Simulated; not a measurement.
# La2Al2P6, r2SCAN: a self-consistent calculation at fixed positions

Program: an electronic-structure code (development build), plane waves with its own PAW datasets. The cell is a known structure type with other elements put in, at an estimated volume. It was generated, and needn't be a real material.

## Input

Lengths are in Å, energies in eV and positions fractional. Keys for the starting density, mixing and convergence are left out.

```yaml
crystal:
  lattice:
    - [3.031295, 1.750119, 4.948871]
    - [-3.031295, 1.750119, 4.948871]
    - [0.0, -3.500249, 4.948871]
  atoms:
    - { symbol: La, position: [0.25, 0.25, 0.25] }
    - { symbol: La, position: [0.75, 0.75, 0.75] }
    - { symbol: Al, position: [0.0, 0.0, 0.0] }
    - { symbol: Al, position: [0.5, 0.5, 0.5] }
    - { symbol: P, position: [0.7616, 0.7384, 0.25] }
    - { symbol: P, position: [0.25, 0.7616, 0.7384] }
    - { symbol: P, position: [0.7384, 0.25, 0.7616] }
    - { symbol: P, position: [0.2384, 0.2616, 0.75] }
    - { symbol: P, position: [0.75, 0.2384, 0.2616] }
    - { symbol: P, position: [0.2616, 0.75, 0.2384] }
kpoints:
  mp_grid: { grid: [4, 4, 4], shift: [0.0, 0.0, 0.0] }
magnetization:
  spin_polarized: false
scf:
  occupations: { method: fermi_dirac }
  lower_state_search: "off"
hamiltonian:
  pseudopotentials: { kind: paw }
  xc: r2scan
basis:
  ecutwfc: 500
```

## Result

- Free energy: -18164.3535 eV per cell, -1816.4353 eV per atom (its zero depends on the PAW datasets)
- Energy extrapolated to zero smearing: -18164.2291 eV per cell
- Valence electrons: 58
- k-points at the start of the run: 13
- Spin: not polarised

Electrons near each atom are the smooth valence density's integral over a sphere (radii in Å: La 1.40, Al 1.40, P 1.39). The spheres may overlap, only waves up to 11 Å⁻¹ are summed, and the values aren't ionic charges.

| Atom | Electrons |
|---|---|
| La 1 | 8.32 |
| La 2 | 8.32 |
| Al 3 | 3.90 |
| Al 4 | 3.90 |
| P 5 | 4.93 |
| P 6 | 4.93 |
| P 7 | 4.93 |
| P 8 | 4.93 |
| P 9 | 4.93 |
| P 10 | 4.93 |

Long-wave Fourier components of the smooth valence density, as its integral over the cell times exp(-iG·r), in electrons:

| h k l | d, Å | Re | Im |
|---|---|---|---|
| 0 1 1 | 4.287 | -3.80 | 0.00 |
| 1 0 1 | 4.287 | -3.80 | 0.00 |
| 1 1 0 | 4.287 | -3.80 | 0.00 |
| 0 1 -1 | 3.031 | 5.53 | 0.00 |
| 1 -1 0 | 3.031 | 5.53 | 0.00 |
| 1 0 -1 | 3.031 | 5.53 | 0.00 |
| 1 1 2 | 3.031 | 5.57 | 0.00 |
| 1 2 1 | 3.031 | 5.57 | 0.00 |
| 2 1 1 | 3.031 | 5.57 | 0.00 |
| 0 1 2 | 2.585 | 0.76 | 0.00 |
| 0 2 1 | 2.585 | -0.76 | 0.00 |
| 1 0 2 | 2.585 | -0.76 | 0.00 |
| 1 2 0 | 2.585 | 0.76 | 0.00 |
| 2 0 1 | 2.585 | 0.76 | 0.00 |

This state isn't known to be the ground state.
